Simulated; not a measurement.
# Pd8Ba2S6, a composed functional: a self-consistent calculation at fixed positions

Program: an electronic-structure code (development build), plane waves with its own PAW datasets. The cell is a known structure type with other elements put in, at an estimated volume. It was generated, and needn't be a real material.

## Input

Lengths are in Å, energies in eV and positions fractional. Keys for the starting density, mixing and convergence are left out.

```yaml
crystal:
  lattice:
    - [4.141541, 0.0, 0.0]
    - [2.07077, -7.073857, 0.0]
    - [0.0, 0.0, -10.585809]
  atoms:
    - { symbol: Pd, position: [0.1076, 0.7848, 0.4691] }
    - { symbol: Pd, position: [0.8924, 0.2152, 0.9691] }
    - { symbol: Pd, position: [0.8924, 0.2152, 0.5309] }
    - { symbol: Pd, position: [0.1076, 0.7848, 0.0309] }
    - { symbol: Ba, position: [0.2456, 0.5088, 0.75] }
    - { symbol: Ba, position: [0.7544, 0.4912, 0.25] }
    - { symbol: S, position: [0.0684, 0.8632, 0.25] }
    - { symbol: S, position: [0.9316, 0.1368, 0.75] }
    - { symbol: S, position: [0.6492, 0.7016, 0.5536] }
    - { symbol: S, position: [0.3508, 0.2984, 0.0536] }
    - { symbol: S, position: [0.3508, 0.2984, 0.4464] }
    - { symbol: S, position: [0.6492, 0.7016, 0.9464] }
    - { symbol: Pd, position: [0.4977, 0.0046, 0.6268] }
    - { symbol: Pd, position: [0.5023, 0.9954, 0.1268] }
    - { symbol: Pd, position: [0.5023, 0.9954, 0.3732] }
    - { symbol: Pd, position: [0.4977, 0.0046, 0.8732] }
kpoints:
  mp_grid: { grid: [5, 3, 2], shift: [0.0, 0.5, 0.0] }
magnetization:
  spin_polarized: false
scf:
  occupations: { method: fermi_dirac }
  lower_state_search: "off"
hamiltonian:
  pseudopotentials: { kind: paw }
  xc: { exchange: { b88: 0.3, rpw86: 0.7 }, correlation: vwn5 }
basis:
  ecutwfc: 420
```

## Result

- Free energy: -74202.7210 eV per cell, -4637.6701 eV per atom (its zero depends on the PAW datasets)
- Energy extrapolated to zero smearing: -74202.4552 eV per cell
- Valence electrons: 200
- k-points at the start of the run: 16
- Spin: not polarised

Electrons near each atom are the smooth valence density's integral over a sphere (radii in Å: Pd 1.40, Ba 1.40, S 1.32). The spheres may overlap, only waves up to 11 Å⁻¹ are summed, and the values aren't ionic charges.

| Atom | Electrons |
|---|---|
| Pd 1 | 17.50 |
| Pd 2 | 17.50 |
| Pd 3 | 17.50 |
| Pd 4 | 17.50 |
| Ba 5 | 7.37 |
| Ba 6 | 7.37 |
| S 7 | 5.52 |
| S 8 | 5.52 |
| S 9 | 5.63 |
| S 10 | 5.63 |
| S 11 | 5.63 |
| S 12 | 5.63 |
| Pd 13 | 17.46 |
| Pd 14 | 17.46 |
| Pd 15 | 17.46 |
| Pd 16 | 17.46 |

Long-wave Fourier components of the smooth valence density, as its integral over the cell times exp(-iG·r), in electrons:

| h k l | d, Å | Re | Im |
|---|---|---|---|
| 0 1 0 | 7.074 | 65.1 | 0.00 |
| 0 1 1 | 5.881 | 13.7 | 0.00 |
| 0 1 -1 | 5.881 | -13.7 | 0.00 |
| 0 0 2 | 5.293 | 47.9 | 0.00 |
| 0 1 2 | 4.238 | 12.1 | 0.00 |
| 0 1 -2 | 4.238 | 12.1 | 0.00 |
| 1 0 0 | 3.975 | -14.0 | 0.00 |
| 1 1 0 | 3.975 | -14.0 | 0.00 |
| 1 0 1 | 3.721 | -3.36 | 0.00 |
| 1 0 -1 | 3.721 | 3.36 | 0.00 |
| 1 1 1 | 3.721 | 3.36 | 0.00 |
| 1 1 -1 | 3.721 | -3.36 | 0.00 |
| 0 2 0 | 3.537 | 1.90 | 0.00 |
| 0 2 1 | 3.355 | 15.5 | 0.00 |

This state isn't known to be the ground state.
